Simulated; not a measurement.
# O3LaV, PBE with spin-orbit coupling: a self-consistent calculation at fixed positions

Program: an electronic-structure code (development build), plane waves with its own PAW datasets. The cell matches entry 4124856 of the Crystallography Open Database, at 0.973 times its volume per atom.

## Input

Lengths are in Å, energies in eV and positions fractional. Keys for the starting density, mixing and convergence are left out.

```yaml
crystal:
  lattice:
    - [3.874538, 0.0, 0.0]
    - [0.0, 3.874538, 0.0]
    - [0.0, 0.0, 3.874538]
  atoms:
    - { symbol: O, position: [0.5, 0.5, 0.0] }
    - { symbol: O, position: [0.0, 0.5, 0.5] }
    - { symbol: O, position: [0.5, 0.0, 0.5] }
    - { symbol: La, position: [0.0, 0.0, 0.0] }
    - { symbol: V, position: [0.5, 0.5, 0.5], spin: 2, spin_axis: [-0.58929, -0.51058, 0.62614] }
kpoints:
  mp_grid: { grid: [5, 5, 5], shift: [0.5, 0.5, 0.5] }
magnetization:
  noncollinear: true
  spin_orbit: true
scf:
  occupations: { method: cold, width: 0.0756 }
hamiltonian:
  pseudopotentials: { kind: paw_fr }
  xc: pbe
basis:
  ecutwfc: 420
```

## Result

- Free energy: -10877.0782 eV per cell, -2175.4156 eV per atom (its zero depends on the PAW datasets)
- Energy extrapolated to zero smearing: -10877.0791 eV per cell
- Valence electrons: 42
- k-points at the start of the run: 63
- Spin: spinor wavefunctions
- Total spin moment of the cell: about (-0.6, -0.5, 0.7) μB

Electrons near each atom are the smooth valence density's integral over a sphere (radii in Å: O 0.95, La 1.40, V 1.40). The spheres may overlap, only waves up to 11 Å⁻¹ are summed, and the values aren't ionic charges. The spin moments are the program's own, under a smooth weight round each atom that overlaps its neighbours', so an atom can show some of a neighbour's spin and they needn't add up to the total.

| Atom | Electrons | Spin moment (x, y, z), μB |
|---|---|---|
| O 1 | 5.75 | -0.07, -0.06, 0.07 |
| O 2 | 5.75 | -0.07, -0.06, 0.07 |
| O 3 | 5.75 | -0.07, -0.06, 0.07 |
| La 4 | 8.15 | -0.02, -0.01, 0.02 |
| V 5 | 13.53 | -0.47, -0.41, 0.50 |

Long-wave Fourier components of the smooth valence density, as the integral over the cell of the density times exp(-iG·r), in electrons:

| h k l | d, Å | Re | Im |
|---|---|---|---|
| 0 0 1 | 3.874 | -9.05 | 0.00 |
| 0 1 0 | 3.874 | -9.05 | 0.00 |
| 1 0 0 | 3.874 | -9.05 | 0.00 |
| 0 1 1 | 2.740 | 6.93 | 0.00 |
| 0 1 -1 | 2.740 | 6.93 | 0.00 |
| 1 0 1 | 2.740 | 6.93 | 0.00 |
| 1 0 -1 | 2.740 | 6.93 | 0.00 |
| 1 1 0 | 2.740 | 6.93 | 0.00 |
| 1 -1 0 | 2.740 | 6.93 | 0.00 |
| 1 1 1 | 2.237 | 6.17 | 0.00 |
| 1 1 -1 | 2.237 | 6.17 | 0.00 |
| 1 -1 1 | 2.237 | 6.17 | 0.00 |
| 1 -1 -1 | 2.237 | 6.17 | 0.00 |
| 0 0 2 | 1.937 | 15.4 | 0.00 |

This state isn't known to be the ground state.
